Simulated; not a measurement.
# PNb, a composed functional: a self-consistent calculation at fixed positions

Program: an electronic-structure code (development build), plane waves with its own PAW datasets. The cell is a known structure type with other elements put in, then strained and with its atoms displaced. It was generated, and needn't be a real material.

## Input

Lengths are in Å, energies in eV and positions fractional. Keys for the starting density, mixing and convergence are left out.

```yaml
crystal:
  lattice:
    - [-0.000764, 2.616023, 2.616921]
    - [2.610664, 0.0036, 2.612558]
    - [2.614222, 2.615217, 4.2e-05]
  atoms:
    - { symbol: P, position: [0.469992, 0.516576, 0.468044] }
    - { symbol: Nb, position: [0.959857, 0.081794, 0.971306] }
kpoints:
  mp_grid: { grid: [6, 6, 6], shift: [0.0, 0.5, 0.0] }
magnetization:
  spin_polarized: false
scf:
  occupations: { method: fermi_dirac, width: 0.1096 }
  lower_state_search: "off"
hamiltonian:
  pseudopotentials: { kind: paw }
  xc: { exchange: { b88: 0.3, rpbe: 0.7 }, correlation: pbe }
basis:
  ecutwfc: 420
```

## Result

- Free energy: -5321.4813 eV per cell, -2660.7406 eV per atom (its zero depends on the PAW datasets)
- Energy extrapolated to zero smearing: -5321.4441 eV per cell
- Valence electrons: 18
- k-points at the start of the run: 108
- Spin: not polarised

Electrons near each atom are the smooth valence density's integral over a sphere (radii in Å: P 1.39, Nb 1.40). The spheres may overlap, only waves up to 11 Å⁻¹ are summed, and the values aren't ionic charges.

| Atom | Electrons |
|---|---|
| P 1 | 4.88 |
| Nb 2 | 11.31 |

Long-wave Fourier components of the smooth valence density, as its integral over the cell times exp(-iG·r), in electrons:

| h k l | d, Å | Re | Im |
|---|---|---|---|
| 1 0 0 | 3.020 | 4.78 | 1.36 |
| 1 1 1 | 3.019 | 5.03 | -1.13 |
| 0 0 1 | 3.019 | 4.89 | 0.85 |
| 0 1 0 | 3.014 | 4.08 | -3.22 |
| 1 1 0 | 2.615 | 6.71 | -1.37 |
| 1 0 1 | 2.614 | 6.31 | 2.86 |
| 0 1 1 | 2.613 | 6.57 | -1.74 |
| 2 1 1 | 1.850 | 3.22 | 0.61 |
| 1 0 -1 | 1.850 | 3.24 | 0.22 |
| 1 1 2 | 1.849 | 3.24 | 0.39 |
| 0 1 -1 | 1.847 | 2.55 | -2.04 |
| 1 -1 0 | 1.847 | 2.39 | 2.19 |
| 1 2 1 | 1.847 | 2.73 | -1.71 |
| 2 1 0 | 1.578 | 2.30 | 0.09 |

This state isn't known to be the ground state.
